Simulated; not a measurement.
# SrGaF6, r2SCAN with spin-orbit coupling: a self-consistent calculation at fixed positions

Program: an electronic-structure code (development build), plane waves with its own PAW datasets. The cell is a known structure type with other elements put in, at an estimated volume. It was generated, and needn't be a real material.

## Input

Lengths are in Å, energies in eV and positions fractional. Keys for the starting density, mixing and convergence are left out.

```yaml
crystal:
  lattice:
    - [3.6308, 2.096246, 2.277509]
    - [-3.6308, 2.096246, 2.277509]
    - [0.0, -4.192491, 2.277509]
  atoms:
    - { symbol: Sr, position: [0.5, 0.5, 0.5] }
    - { symbol: Ga, position: [0.0, 0.0, 0.0] }
    - { symbol: F, position: [0.276, 0.916, 0.276] }
    - { symbol: F, position: [0.276, 0.276, 0.916] }
    - { symbol: F, position: [0.916, 0.276, 0.276] }
    - { symbol: F, position: [0.724, 0.084, 0.724] }
    - { symbol: F, position: [0.084, 0.724, 0.724] }
    - { symbol: F, position: [0.724, 0.724, 0.084] }
kpoints:
  mp_grid: { grid: [4, 4, 4], shift: [0.0, 0.0, 0.0] }
magnetization:
  noncollinear: true
  spin_orbit: true
scf:
  occupations: { method: gaussian, width: 0.2641 }
hamiltonian:
  pseudopotentials: { kind: paw_fr }
  xc: r2scan
basis:
  ecutwfc: 500
```

## Result

- Free energy: -12202.9853 eV per cell, -1525.3732 eV per atom (its zero depends on the PAW datasets)
- Energy extrapolated to zero smearing: -12202.8772 eV per cell
- Valence electrons: 65
- k-points at the start of the run: 13
- Spin: spinor wavefunctions, with every site's spin moment under 0.01 μB

Electrons near each atom are the smooth valence density's integral over a sphere (radii in Å: Sr 1.40, Ga 1.40, F 0.96). The spheres may overlap, only waves up to 11 Å⁻¹ are summed, and the values aren't ionic charges.

| Atom | Electrons |
|---|---|
| Sr 1 | 7.88 |
| Ga 2 | 13.86 |
| F 3 | 6.71 |
| F 4 | 6.71 |
| F 5 | 6.71 |
| F 6 | 6.71 |
| F 7 | 6.71 |
| F 8 | 6.71 |

Long-wave Fourier components of the smooth valence density, as its integral over the cell times exp(-iG·r), in electrons:

| h k l | d, Å | Re | Im |
|---|---|---|---|
| 0 0 1 | 4.627 | 10.8 | 0.00 |
| 0 1 0 | 4.627 | 10.8 | 0.00 |
| 1 0 0 | 4.627 | 10.8 | 0.00 |
| 0 1 -1 | 3.631 | 12.0 | 0.00 |
| 1 0 -1 | 3.631 | 12.0 | 0.00 |
| 1 -1 0 | 3.631 | 12.0 | 0.00 |
| 0 1 1 | 3.002 | 11.0 | 0.00 |
| 1 0 1 | 3.002 | 11.0 | 0.00 |
| 1 1 0 | 3.002 | 11.0 | 0.00 |
| 1 1 -1 | 2.856 | 15.8 | 0.00 |
| 1 -1 1 | 2.856 | 15.8 | 0.00 |
| 1 -1 -1 | 2.856 | 15.8 | 0.00 |
| 0 0 2 | 2.314 | -1.94 | 0.00 |
| 0 2 0 | 2.314 | -1.94 | 0.00 |

A later search on this cell and these settings reached a state 7.3 meV per atom lower, so the state above isn't the ground state.
